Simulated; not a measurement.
# Ca2H2Cl2, a composed functional: a self-consistent calculation at fixed positions

Program: an electronic-structure code (development build), plane waves with its own PAW datasets. The cell is strained, with displaced atoms. It was generated, and needn't be a real material.

## Input

Lengths are in Å, energies in eV and positions fractional. Keys for the starting density, mixing and convergence are left out.

```yaml
crystal:
  lattice:
    - [3.681567, -0.046903, 0.104142]
    - [-0.046903, 3.826122, 0.079892]
    - [0.185541, 0.142338, 7.077044]
  atoms:
    - { symbol: Ca, position: [0.013722, 0.480327, 0.141107] }
    - { symbol: Ca, position: [0.503679, 0.007574, 0.853016] }
    - { symbol: H, position: [0.006998, 0.006899, 0.999425] }
    - { symbol: H, position: [0.506565, 0.49895, 0.99445] }
    - { symbol: Cl, position: [0.99657, 0.490972, 0.694931] }
    - { symbol: Cl, position: [0.485976, 0.011248, 0.310094] }
kpoints:
  mp_grid: { grid: [5, 5, 3], shift: [0.5, 0.0, 0.5] }
magnetization:
  spin_polarized: false
scf:
  occupations: { method: gaussian, width: 0.0319 }
  lower_state_search: "off"
hamiltonian:
  pseudopotentials: { kind: paw }
  xc: { exchange: { pbe: 0.82, b88: 0.18 }, correlation: pbesol }
basis:
  ecutwfc: 420
```

## Result

- Free energy: -5848.9012 eV per cell, -974.8169 eV per atom (its zero depends on the PAW datasets)
- Energy extrapolated to zero smearing: -5848.9012 eV per cell
- Valence electrons: 36
- k-points at the start of the run: 38
- Spin: not polarised

Electrons near each atom are the smooth valence density's integral over a sphere (radii in Å: Ca 1.40, H 0.66, Cl 1.28). The spheres may overlap, only waves up to 11 Å⁻¹ are summed, and the values aren't ionic charges.

| Atom | Electrons |
|---|---|
| Ca 1 | 8.57 |
| Ca 2 | 8.58 |
| H 3 | 0.74 |
| H 4 | 0.74 |
| Cl 5 | 6.26 |
| Cl 6 | 6.25 |

Long-wave Fourier components of the smooth valence density, as its integral over the cell times exp(-iG·r), in electrons:

| h k l | d, Å | Re | Im |
|---|---|---|---|
| 0 0 1 | 7.064 | 8.31 | 0.30 |
| 0 1 0 | 3.823 | 0.04 | -1.81 |
| 1 0 0 | 3.677 | -0.01 | -0.72 |
| 0 0 2 | 3.532 | -7.59 | 0.17 |
| 0 1 1 | 3.423 | -0.69 | 1.33 |
| 1 0 1 | 3.338 | -0.67 | -2.13 |
| 0 1 -1 | 3.304 | 0.14 | -2.42 |
| 1 0 -1 | 3.190 | 1.18 | 1.91 |
| 1 -1 0 | 2.686 | -14.4 | 0.54 |
| 0 1 2 | 2.650 | -0.59 | 14.1 |
| 1 0 2 | 2.620 | -0.08 | -13.3 |
| 1 1 0 | 2.615 | -14.0 | -0.19 |
| 0 1 -2 | 2.542 | 0.09 | -12.4 |
| 1 -1 1 | 2.520 | -2.23 | 0.42 |

This state isn't known to be the ground state.
